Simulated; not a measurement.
# La2, a composed functional: a self-consistent calculation at fixed positions

Program: an electronic-structure code (development build), plane waves with its own PAW datasets. The cell is a known structure type with other elements put in, then strained and with its atoms displaced. It was generated, and needn't be a real material.

## Input

Lengths are in Å, energies in eV and positions fractional. Keys for the starting density, mixing and convergence are left out.

```yaml
crystal:
  lattice:
    - [3.765291, -0.015558, -0.007966]
    - [-1.896119, 3.233023, -0.014226]
    - [-0.012668, -0.033438, 5.896691]
  atoms:
    - { symbol: La, position: [0.308576, 0.703729, 0.221493] }
    - { symbol: La, position: [0.641838, 0.233165, 0.679452] }
kpoints:
  mp_grid: { grid: [6, 6, 3], shift: [0.0, 0.0, 0.0] }
magnetization:
  spin_polarized: false
scf:
  occupations: { method: tetrahedron }
  lower_state_search: "off"
hamiltonian:
  pseudopotentials: { kind: paw }
  xc: { exchange: r2scan, correlation: pbe }
basis:
  ecutwfc: 500
```

## Result

- Free energy: -12527.7255 eV per cell, -6263.8627 eV per atom (its zero depends on the PAW datasets)
- Valence electrons: 22
- k-points at the start of the run: 56
- Spin: not polarised

Electrons near each atom are the smooth valence density's integral over a sphere (radii in Å: La 1.40). The spheres may overlap, only waves up to 11 Å⁻¹ are summed, and the values aren't ionic charges.

| Atom | Electrons |
|---|---|
| La 1 | 8.30 |
| La 2 | 8.30 |

Long-wave Fourier components of the smooth valence density, as its integral over the cell times exp(-iG·r), in electrons:

| h k l | d, Å | Re | Im |
|---|---|---|---|
| 0 0 1 | 5.896 | -2.10 | -0.67 |
| 1 -1 0 | 3.264 | -7.32 | 0.31 |
| 1 0 0 | 3.240 | -4.40 | -0.69 |
| 0 1 0 | 3.225 | -0.79 | -0.16 |
| 0 0 2 | 2.948 | -5.87 | -4.21 |
| 1 -1 1 | 2.858 | 4.72 | 1.30 |
| 1 -1 -1 | 2.853 | -3.10 | 1.14 |
| 1 0 -1 | 2.851 | 6.53 | -1.02 |
| 0 1 -1 | 2.843 | -6.88 | 0.78 |
| 1 0 1 | 2.828 | -4.96 | -2.50 |
| 0 1 1 | 2.816 | 6.08 | 3.39 |
| 1 0 -2 | 2.191 | 0.98 | -0.49 |
| 1 -1 2 | 2.190 | 2.16 | 1.42 |
| 0 1 -2 | 2.188 | 1.23 | -0.56 |

This state isn't known to be the ground state.
